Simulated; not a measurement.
# Ti2Ni2O4, PBE +U: a self-consistent calculation at fixed positions

Program: an electronic-structure code (development build), plane waves with its own PAW datasets. The cell is a known structure type with other elements put in, at an estimated volume. It was generated, and needn't be a real material.

## Input

Lengths are in Å, energies in eV and positions fractional. Keys for the starting density, mixing and convergence are left out.

```yaml
crystal:
  lattice:
    - [0.0, 4.94257512, 0.0]
    - [-1.42680042, 0.82376252, 5.97801682]
    - [1.42680042, 0.82376252, 5.97801682]
  atoms:
    - { symbol: Ti, position: [0.0, 0.0, 0.0] }
    - { symbol: Ti, position: [0.5, 0.5, 0.5] }
    - { symbol: Ni, position: [0.25, 0.25, 0.25] }
    - { symbol: Ni, position: [0.75, 0.75, 0.75] }
    - { symbol: O, position: [0.443925, 0.668225, 0.668225] }
    - { symbol: O, position: [0.943925, 0.168225, 0.168225] }
    - { symbol: O, position: [0.056075, 0.831775, 0.831775] }
    - { symbol: O, position: [0.556075, 0.331775, 0.331775] }
kpoints:
  mp_grid: { grid: [4, 6, 6], shift: [0.5, 0.5, 0.5] }
magnetization:
  spin_polarized: true
scf:
  occupations: { method: fermi_dirac }
hamiltonian:
  pseudopotentials: { kind: paw }
  xc: pbe
  hubbard:
    projectors: all-electron-ortho-atomic
    sites: [{ species: Ti, l: d, u_eff: 1.81 }]
basis:
  ecutwfc: 420
```

## Result

- Free energy: -18943.3740 eV per cell, -2367.9217 eV per atom (its zero depends on the PAW datasets)
- Energy extrapolated to zero smearing: -18943.2952 eV per cell
- Valence electrons: 84
- k-points at the start of the run: 72 (the crystal's symmetry wasn't imposed)
- Spin: collinear
- Total spin moment of the cell: about 3.5 μB

Electrons near each atom are the smooth valence density's integral over a sphere (radii in Å: Ti 1.40, Ni 1.38, O 0.95). The spheres may overlap, only waves up to 11 Å⁻¹ are summed, and the values aren't ionic charges. The spin moments are the program's own, from other spheres that don't overlap.

| Atom | Electrons | Spin moment, μB |
|---|---|---|
| Ti 1 | 11.15 | -0.12 |
| Ti 2 | 11.15 | 0.59 |
| Ni 3 | 18.73 | 1.06 |
| Ni 4 | 18.73 | 1.06 |
| O 5 | 5.76 | 0.09 |
| O 6 | 5.76 | 0.11 |
| O 7 | 5.76 | 0.11 |
| O 8 | 5.76 | 0.09 |

Long-wave Fourier components of the smooth valence density, as its integral over the cell times exp(-iG·r), in electrons:

| h k l | d, Å | Re | Im |
|---|---|---|---|
| 0 1 1 | 5.978 | -24.0 | 0.00 |
| 0 2 2 | 2.989 | 33.3 | 0.00 |
| 1 0 1 | 2.448 | -0.50 | 0.00 |
| 1 1 0 | 2.448 | -0.50 | 0.00 |
| 2 0 0 | 2.448 | -0.56 | 0.00 |
| 1 0 -1 | 2.382 | 37.9 | 0.00 |
| 1 -1 0 | 2.382 | 37.9 | 0.00 |
| 2 1 1 | 2.382 | 37.9 | 0.00 |
| 1 1 2 | 2.164 | 20.2 | 0.00 |
| 1 2 1 | 2.164 | 20.2 | 0.00 |
| 2 -1 -1 | 2.164 | 20.2 | 0.00 |
| 1 -2 -1 | 2.035 | -22.9 | 0.00 |
| 1 -1 -2 | 2.035 | -22.9 | 0.00 |
| 2 2 2 | 2.035 | -22.9 | 0.00 |

This state isn't known to be the ground state.
